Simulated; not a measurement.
# O2Se6Na6P2, a composed functional: a self-consistent calculation at fixed positions

Program: an electronic-structure code (development build), plane waves with its own PAW datasets. The cell is a known structure type with other elements put in, then strained and with its atoms displaced. It was generated, and needn't be a real material.

## Input

Lengths are in Å, energies in eV and positions fractional. Keys for the starting density, mixing and convergence are left out.

```yaml
crystal:
  lattice:
    - [4.764173, 5.918789, 0.013104]
    - [4.726155, -5.887474, 0.157475]
    - [-0.106401, 0.074175, -6.448981]
  atoms:
    - { symbol: O, position: [0.783852, 0.203309, 0.351995] }
    - { symbol: O, position: [0.154782, 0.773573, 0.921357] }
    - { symbol: Se, position: [0.608899, 0.370538, 0.738184] }
    - { symbol: Se, position: [0.408822, 0.644488, 0.237834] }
    - { symbol: Na, position: [0.295236, 0.091622, 0.742433] }
    - { symbol: Na, position: [0.70218, 0.915845, 0.244711] }
    - { symbol: Na, position: [0.909375, 0.692083, 0.754976] }
    - { symbol: Na, position: [0.091931, 0.316167, 0.268785] }
    - { symbol: Se, position: [0.68451, 0.906851, 0.810052] }
    - { symbol: Se, position: [0.304609, 0.044126, 0.316604] }
    - { symbol: Se, position: [0.029643, 0.318729, 0.765913] }
    - { symbol: Se, position: [0.942747, 0.683117, 0.248106] }
    - { symbol: P, position: [0.791236, 0.220965, 0.667045] }
    - { symbol: P, position: [0.176234, 0.778229, 0.164306] }
    - { symbol: Na, position: [0.386645, 0.612908, 0.681819] }
    - { symbol: Na, position: [0.621093, 0.377121, 0.189026] }
kpoints:
  mp_grid: { grid: [3, 3, 3], shift: [0.5, 0.0, 0.5] }
magnetization:
  spin_polarized: false
scf:
  occupations: { method: methfessel_paxton, width: 0.0114 }
  lower_state_search: "off"
hamiltonian:
  pseudopotentials: { kind: paw }
  xc:
    exchange: { pbe: { weight: 1.0, kappa: 1.238, mu: 0.1726 } }
    correlation: lda
basis:
  ecutwfc: 420
```

## Result

- Free energy: -44555.0329 eV per cell, -2784.6896 eV per atom (its zero depends on the PAW datasets)
- Energy extrapolated to zero smearing: -44555.0329 eV per cell
- Valence electrons: 172
- k-points at the start of the run: 14
- Spin: not polarised

Electrons near each atom are the smooth valence density's integral over a sphere (radii in Å: O 0.95, Se 1.40, Na 1.40, P 1.39). The spheres may overlap, only waves up to 11 Å⁻¹ are summed, and the values aren't ionic charges.

| Atom | Electrons |
|---|---|
| O 1 | 5.56 |
| O 2 | 5.85 |
| Se 3 | 15.43 |
| Se 4 | 15.20 |
| Na 5 | 8.24 |
| Na 6 | 8.40 |
| Na 7 | 8.44 |
| Na 8 | 8.24 |
| Se 9 | 15.01 |
| Se 10 | 15.19 |
| Se 11 | 15.54 |
| Se 12 | 15.63 |
| P 13 | 5.58 |
| P 14 | 6.74 |
| Na 15 | 8.22 |
| Na 16 | 8.28 |

Long-wave Fourier components of the smooth valence density, as its integral over the cell times exp(-iG·r), in electrons:

| h k l | d, Å | Re | Im |
|---|---|---|---|
| 1 0 0 | 7.420 | -2.25 | 4.96 |
| 0 1 0 | 7.369 | -5.16 | 4.85 |
| 0 0 1 | 6.445 | 1.58 | -1.99 |
| 1 -1 0 | 5.902 | -7.46 | -2.14 |
| 0 1 -1 | 4.955 | -19.4 | 16.8 |
| 1 0 -1 | 4.895 | 18.5 | 2.89 |
| 1 0 1 | 4.837 | -11.5 | 4.28 |
| 0 1 1 | 4.754 | 16.2 | 9.72 |
| 1 1 0 | 4.743 | -2.72 | -3.67 |
| 1 -1 1 | 4.405 | -7.16 | 4.03 |
| 1 -1 -1 | 4.302 | 6.68 | -2.91 |
| 1 1 -1 | 3.885 | 0.29 | 11.6 |
| 1 1 1 | 3.759 | -1.15 | 5.71 |
| 2 0 0 | 3.710 | -4.02 | -1.97 |

This state isn't known to be the ground state.
